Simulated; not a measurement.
# Gd2Ge2Ti2, PBE: a self-consistent calculation at fixed positions

Program: an electronic-structure code (development build), plane waves with its own PAW datasets. The cell is strained, with displaced atoms. It was generated, and needn't be a real material.

## Input

Lengths are in Å, energies in eV and positions fractional. Keys for the starting density, mixing and convergence are left out.

```yaml
crystal:
  lattice:
    - [0.010153, 4.14614, -0.03759]
    - [4.042989, 0.010153, 0.057127]
    - [1.918142, 2.149494, -8.099247]
  atoms:
    - { symbol: Gd, position: [0.34147, 0.324677, 0.314995] }
    - { symbol: Gd, position: [0.653682, 0.650189, 0.6726] }
    - { symbol: Ge, position: [0.160283, 0.149532, 0.718738] }
    - { symbol: Ge, position: [0.856853, 0.866849, 0.281219] }
    - { symbol: Ti, position: [0.515396, 0.970195, 0.011071] }
    - { symbol: Ti, position: [0.0133, 0.506794, 0.988362] }
kpoints:
  mp_grid: { grid: [5, 5, 3], shift: [0.5, 0.0, 0.5] }
magnetization:
  spin_polarized: false
scf:
  occupations: { method: fermi_dirac }
  lower_state_search: "off"
hamiltonian:
  pseudopotentials: { kind: paw }
  xc: pbe
basis:
  ecutwfc: 420
```

## Result

- Free energy: -32242.3433 eV per cell, -5373.7239 eV per atom (its zero depends on the PAW datasets)
- Energy extrapolated to zero smearing: -32241.4611 eV per cell
- Valence electrons: 88
- k-points at the start of the run: 38
- Spin: not polarised

Electrons near each atom are the smooth valence density's integral over a sphere (radii in Å: Gd 1.40, Ge 1.40, Ti 1.40). The spheres may overlap, only waves up to 11 Å⁻¹ are summed, and the values aren't ionic charges.

| Atom | Electrons |
|---|---|
| Gd 1 | 15.89 |
| Gd 2 | 15.88 |
| Ge 3 | 13.00 |
| Ge 4 | 13.00 |
| Ti 5 | 10.74 |
| Ti 6 | 10.73 |

Long-wave Fourier components of the smooth valence density, as its integral over the cell times exp(-iG·r), in electrons:

| h k l | d, Å | Re | Im |
|---|---|---|---|
| 0 0 1 | 8.106 | 2.73 | -0.52 |
| 0 0 2 | 4.053 | -19.6 | -1.22 |
| 1 0 1 | 4.034 | 2.33 | -0.16 |
| 1 0 0 | 3.999 | -1.49 | -0.80 |
| 0 1 0 | 3.947 | 0.53 | 0.23 |
| 0 1 1 | 3.897 | 0.24 | -1.60 |
| 1 0 2 | 3.318 | 5.37 | 5.43 |
| 0 1 -1 | 3.280 | 4.15 | 4.75 |
| 1 0 -1 | 3.261 | 3.55 | -0.52 |
| 0 1 2 | 3.195 | 3.98 | 3.93 |
| 1 1 1 | 2.902 | 25.0 | 0.91 |
| 1 -1 0 | 2.886 | 25.4 | 0.92 |
| 1 -1 1 | 2.747 | -24.5 | 2.35 |
| 1 1 0 | 2.738 | -26.3 | 0.00 |

This state isn't known to be the ground state.
